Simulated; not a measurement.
# Cs2Zr2Cu2Pt6, PBE with spin-orbit coupling: a self-consistent calculation at fixed positions

Program: an electronic-structure code (development build), plane waves with its own PAW datasets. The cell is a known structure type with other elements put in, at an estimated volume. It was generated, and needn't be a real material.

## Input

Lengths are in Å, energies in eV and positions fractional. Keys for the starting density, mixing and convergence are left out.

```yaml
crystal:
  lattice:
    - [3.660878, 0.0, 0.0]
    - [1.830439, -7.429153, 0.0]
    - [0.0, 0.0, -9.581315]
  atoms:
    - { symbol: Cs, position: [0.74457, 0.51086, 0.75] }
    - { symbol: Cs, position: [0.25543, 0.48914, 0.25] }
    - { symbol: Zr, position: [0.0, 0.0, 0.0] }
    - { symbol: Zr, position: [0.0, 0.0, 0.5] }
    - { symbol: Cu, position: [0.46521, 0.06958, 0.75] }
    - { symbol: Cu, position: [0.53479, 0.93042, 0.25] }
    - { symbol: Pt, position: [0.38538, 0.22924, 0.9511] }
    - { symbol: Pt, position: [0.61462, 0.77076, 0.4511] }
    - { symbol: Pt, position: [0.61462, 0.77076, 0.0489] }
    - { symbol: Pt, position: [0.38538, 0.22924, 0.5489] }
    - { symbol: Pt, position: [0.05833, 0.88334, 0.75] }
    - { symbol: Pt, position: [0.94167, 0.11666, 0.25] }
kpoints:
  mp_grid: { grid: [5, 3, 2], shift: [0.0, 0.5, 0.5] }
magnetization:
  noncollinear: true
  spin_orbit: true
scf:
  occupations: { method: fermi_dirac, width: 0.0987 }
hamiltonian:
  pseudopotentials: { kind: paw_fr }
  xc: pbe
basis:
  ecutwfc: 420
```

## Result

- Free energy: -108313.2416 eV per cell, -9026.1035 eV per atom (its zero depends on the PAW datasets)
- Energy extrapolated to zero smearing: -108313.1717 eV per cell
- Valence electrons: 188
- k-points at the start of the run: 8
- Spin: spinor wavefunctions, with every site's spin moment under 0.01 μB

Electrons near each atom are the smooth valence density's integral over a sphere (radii in Å: Cs 1.40, Zr 1.40, Cu 1.40, Pt 1.40). The spheres may overlap, only waves up to 11 Å⁻¹ are summed, and the values aren't ionic charges.

| Atom | Electrons |
|---|---|
| Cs 1 | 6.73 |
| Cs 2 | 6.73 |
| Zr 3 | 10.55 |
| Zr 4 | 10.55 |
| Cu 5 | 19.56 |
| Cu 6 | 19.56 |
| Pt 7 | 17.15 |
| Pt 8 | 17.15 |
| Pt 9 | 17.15 |
| Pt 10 | 17.15 |
| Pt 11 | 17.22 |
| Pt 12 | 17.22 |

Long-wave Fourier components of the smooth valence density, as its integral over the cell times exp(-iG·r), in electrons:

| h k l | d, Å | Re | Im |
|---|---|---|---|
| 0 1 0 | 7.429 | 72.3 | 0.00 |
| 0 1 1 | 5.871 | 11.8 | 0.00 |
| 0 1 -1 | 5.871 | -11.8 | 0.00 |
| 0 0 2 | 4.791 | -9.05 | 0.00 |
| 0 1 2 | 4.026 | -18.6 | 0.00 |
| 0 1 -2 | 4.026 | -18.6 | 0.00 |
| 0 2 0 | 3.715 | -3.69 | 0.00 |
| 1 0 0 | 3.555 | -30.9 | 0.00 |
| 1 1 0 | 3.555 | -30.9 | 0.00 |
| 0 2 1 | 3.463 | 4.29 | 0.00 |
| 0 2 -1 | 3.463 | -4.29 | 0.00 |
| 1 0 1 | 3.333 | 17.3 | 0.00 |
| 1 0 -1 | 3.333 | -17.3 | 0.00 |
| 1 1 1 | 3.333 | -17.3 | 0.00 |

This state isn't known to be the ground state.
